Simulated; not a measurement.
# S4Rb4Mn2, LDA: a self-consistent calculation at fixed positions

Program: an electronic-structure code (development build), plane waves with its own PAW datasets. The cell matches entry 1539892 of the Crystallography Open Database, at 1.029 times its volume per atom.

## Input

Lengths are in Å, energies in eV and positions fractional. Keys for the starting density, mixing and convergence are left out.

```yaml
crystal:
  lattice:
    - [-3.59386699, 6.63343338, 3.17788912]
    - [3.59386699, -6.63343338, 3.17788912]
    - [3.59386699, 6.63343338, -3.17788912]
  atoms:
    - { symbol: S, position: [0.8996, 0.1873, 0.0869] }
    - { symbol: S, position: [0.1004, 0.8127, 0.9131] }
    - { symbol: S, position: [0.6004, 0.6873, 0.2877] }
    - { symbol: S, position: [0.3996, 0.3127, 0.7123] }
    - { symbol: Rb, position: [0.14885, 0.3449, 0.49375] }
    - { symbol: Rb, position: [0.85115, 0.6551, 0.50625] }
    - { symbol: Rb, position: [0.35115, 0.8449, 0.19605] }
    - { symbol: Rb, position: [0.64885, 0.1551, 0.80395] }
    - { symbol: Mn, position: [0.25, 0.25, 0.0] }
    - { symbol: Mn, position: [0.75, 0.75, 0.0] }
kpoints:
  mp_grid: { grid: [3, 4, 3], shift: [0.5, 0.5, 0.5] }
magnetization:
  spin_polarized: false
scf:
  occupations: { method: fermi_dirac, width: 0.0445 }
  lower_state_search: "off"
hamiltonian:
  pseudopotentials: { kind: paw }
  xc: lda
basis:
  ecutwfc: 420
```

## Result

- Free energy: -23848.5589 eV per cell, -2384.8559 eV per atom (its zero depends on the PAW datasets)
- Energy extrapolated to zero smearing: -23848.5132 eV per cell
- Valence electrons: 90
- k-points at the start of the run: 18
- Spin: not polarised

Electrons near each atom are the smooth valence density's integral over a sphere (radii in Å: S 1.32, Rb 1.40, Mn 1.40). The spheres may overlap, only waves up to 11 Å⁻¹ are summed, and the values aren't ionic charges.

| Atom | Electrons |
|---|---|
| S 1 | 5.22 |
| S 2 | 5.22 |
| S 3 | 5.22 |
| S 4 | 5.22 |
| Rb 5 | 7.45 |
| Rb 6 | 7.45 |
| Rb 7 | 7.45 |
| Rb 8 | 7.45 |
| Mn 9 | 14.24 |
| Mn 10 | 14.24 |

Long-wave Fourier components of the smooth valence density, as its integral over the cell times exp(-iG·r), in electrons:

| h k l | d, Å | Re | Im |
|---|---|---|---|
| 1 -1 1 | 6.633 | 25.2 | 0.00 |
| 0 0 1 | 6.320 | 24.0 | 0.00 |
| 1 -1 0 | 6.320 | 24.0 | 0.00 |
| 0 1 -2 | 3.868 | -3.95 | 0.00 |
| 1 0 1 | 3.868 | -3.95 | 0.00 |
| 1 -2 1 | 3.868 | 3.95 | 0.00 |
| 2 -1 0 | 3.868 | 3.95 | 0.00 |
| 1 -1 2 | 3.767 | 32.6 | 0.00 |
| 2 -2 1 | 3.767 | 32.6 | 0.00 |
| 1 -1 -1 | 3.594 | 5.41 | 0.00 |
| 2 -2 2 | 3.317 | -3.77 | 0.00 |
| 1 1 -1 | 3.178 | 8.03 | 0.00 |
| 0 0 2 | 3.160 | 20.7 | 0.00 |
| 2 -2 0 | 3.160 | 20.7 | 0.00 |

This state isn't known to be the ground state.
